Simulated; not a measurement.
# SSeNa4, PBE: a self-consistent calculation at fixed positions

Program: an electronic-structure code (development build), plane waves with its own PAW datasets. The cell is a crystal's, with a point defect. It was generated, and needn't be a real material.

## Input

Lengths are in Å, energies in eV and positions fractional. Keys for the starting density, mixing and convergence are left out.

```yaml
crystal:
  lattice:
    - [5.574002, 0.00253, 0.005342]
    - [-2.78481, 4.827726, -0.003673]
    - [0.007131, -0.001544, 7.433771]
  atoms:
    - { symbol: S, position: [0.305358, 0.638056, 0.260564] }
    - { symbol: Se, position: [0.693878, 0.353188, 0.73344] }
    - { symbol: Na, position: [0.000557, 0.964747, 0.994043] }
    - { symbol: Na, position: [0.002973, 0.014372, 0.49054] }
    - { symbol: Na, position: [0.629349, 0.338589, 0.218706] }
    - { symbol: Na, position: [0.312056, 0.654231, 0.748143] }
kpoints:
  mp_grid: { grid: [4, 4, 3], shift: [0.0, 0.0, 0.5] }
magnetization:
  spin_polarized: false
scf:
  occupations: { method: fermi_dirac }
  lower_state_search: "off"
hamiltonian:
  pseudopotentials: { kind: paw }
  xc: pbe
basis:
  ecutwfc: 420
```

## Result

- Free energy: -12320.9682 eV per cell, -2053.4947 eV per atom (its zero depends on the PAW datasets)
- Energy extrapolated to zero smearing: -12320.9661 eV per cell
- Valence electrons: 58
- k-points at the start of the run: 26
- Spin: not polarised

Electrons near each atom are the smooth valence density's integral over a sphere (radii in Å: S 1.32, Se 1.40, Na 1.40). The spheres may overlap, only waves up to 11 Å⁻¹ are summed, and the values aren't ionic charges.

| Atom | Electrons |
|---|---|
| S 1 | 5.07 |
| Se 2 | 14.84 |
| Na 3 | 8.10 |
| Na 4 | 8.10 |
| Na 5 | 8.14 |
| Na 6 | 8.15 |

Long-wave Fourier components of the smooth valence density, as its integral over the cell times exp(-iG·r), in electrons:

| h k l | d, Å | Re | Im |
|---|---|---|---|
| 0 0 1 | 7.434 | -0.41 | 9.51 |
| 1 0 0 | 4.830 | 0.69 | 6.90 |
| 0 1 0 | 4.829 | -4.79 | -6.66 |
| 1 -1 0 | 4.826 | -0.90 | -9.72 |
| 1 0 1 | 4.053 | -4.23 | -0.82 |
| 1 -1 1 | 4.051 | 1.67 | -10.0 |
| 0 1 -1 | 4.050 | -0.93 | 7.51 |
| 0 1 1 | 4.049 | 1.14 | -3.83 |
| 1 0 -1 | 4.047 | 3.42 | 1.28 |
| 1 -1 -1 | 4.044 | -0.94 | 4.57 |
| 0 0 2 | 3.717 | -15.2 | -3.59 |
| 1 0 2 | 2.948 | 28.3 | -2.25 |
| 1 -1 2 | 2.947 | 20.6 | 9.07 |
| 0 1 -2 | 2.946 | 31.8 | 3.25 |

This state isn't known to be the ground state.
